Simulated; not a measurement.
# WSr2O6Co, a composed functional: a self-consistent calculation at fixed positions

Program: an electronic-structure code (development build), plane waves with its own PAW datasets. The cell is disordered. It was generated, and needn't be a real material.

## Input

Lengths are in Å, energies in eV and positions fractional. Keys for the starting density, mixing and convergence are left out.

```yaml
crystal:
  lattice:
    - [5.47418, 0.636396, 0.026145]
    - [-0.620796, 5.196315, -0.131303]
    - [-0.700201, 0.17927, 4.448966]
  atoms:
    - { symbol: W, position: [0.538558, 0.880459, 0.634822] }
    - { symbol: Sr, position: [0.251979, 0.627799, 0.092342] }
    - { symbol: Sr, position: [0.861751, 0.441256, 0.527601] }
    - { symbol: O, position: [0.352913, 0.131881, 0.021755] }
    - { symbol: O, position: [0.595629, 0.323774, 0.061098] }
    - { symbol: O, position: [0.735938, 0.950997, 0.115657] }
    - { symbol: O, position: [0.891415, 0.288993, 0.039495] }
    - { symbol: O, position: [0.061327, 0.043618, 0.004506] }
    - { symbol: O, position: [0.783322, 0.653781, 0.995243] }
    - { symbol: Co, position: [0.373089, 0.340404, 0.625418] }
kpoints:
  mp_grid: { grid: [4, 4, 4], shift: [0.0, 0.0, 0.5] }
magnetization:
  spin_polarized: false
scf:
  occupations: { method: fermi_dirac }
  lower_state_search: "off"
hamiltonian:
  pseudopotentials: { kind: paw }
  xc: { exchange: rpbe, correlation: lda }
basis:
  ecutwfc: 420
```

## Result

- Free energy: -26271.4369 eV per cell, -2627.1437 eV per atom (its zero depends on the PAW datasets)
- Energy extrapolated to zero smearing: -26271.2664 eV per cell
- Valence electrons: 87
- k-points at the start of the run: 32
- Spin: not polarised

Electrons near each atom are the smooth valence density's integral over a sphere (radii in Å: W 1.40, Sr 1.40, O 0.95, Co 1.39). The spheres may overlap, only waves up to 11 Å⁻¹ are summed, and the values aren't ionic charges.

| Atom | Electrons |
|---|---|
| W 1 | 12.16 |
| Sr 2 | 8.31 |
| Sr 3 | 8.30 |
| O 4 | 5.59 |
| O 5 | 5.63 |
| O 6 | 5.48 |
| O 7 | 5.65 |
| O 8 | 5.56 |
| O 9 | 5.61 |
| Co 10 | 16.69 |

Long-wave Fourier components of the smooth valence density, as its integral over the cell times exp(-iG·r), in electrons:

| h k l | d, Å | Re | Im |
|---|---|---|---|
| 1 0 0 | 5.453 | -14.7 | 0.74 |
| 0 1 0 | 5.232 | -5.06 | -12.1 |
| 0 0 1 | 4.457 | 11.2 | 8.13 |
| 1 1 0 | 3.778 | -9.53 | 4.64 |
| 1 -1 0 | 3.772 | 5.01 | -0.02 |
| 1 0 -1 | 3.726 | 5.39 | 16.2 |
| 0 1 1 | 3.450 | 11.9 | -0.52 |
| 0 1 -1 | 3.339 | 4.37 | 3.31 |
| 1 0 1 | 3.229 | 16.4 | -5.50 |
| 1 -1 -1 | 3.074 | -0.61 | -10.9 |
| 1 1 -1 | 2.998 | 10.7 | 6.35 |
| 1 1 1 | 2.779 | 7.55 | -11.8 |
| 2 0 0 | 2.726 | -2.82 | 15.4 |
| 1 -1 1 | 2.718 | 0.48 | 3.34 |

This state isn't known to be the ground state.
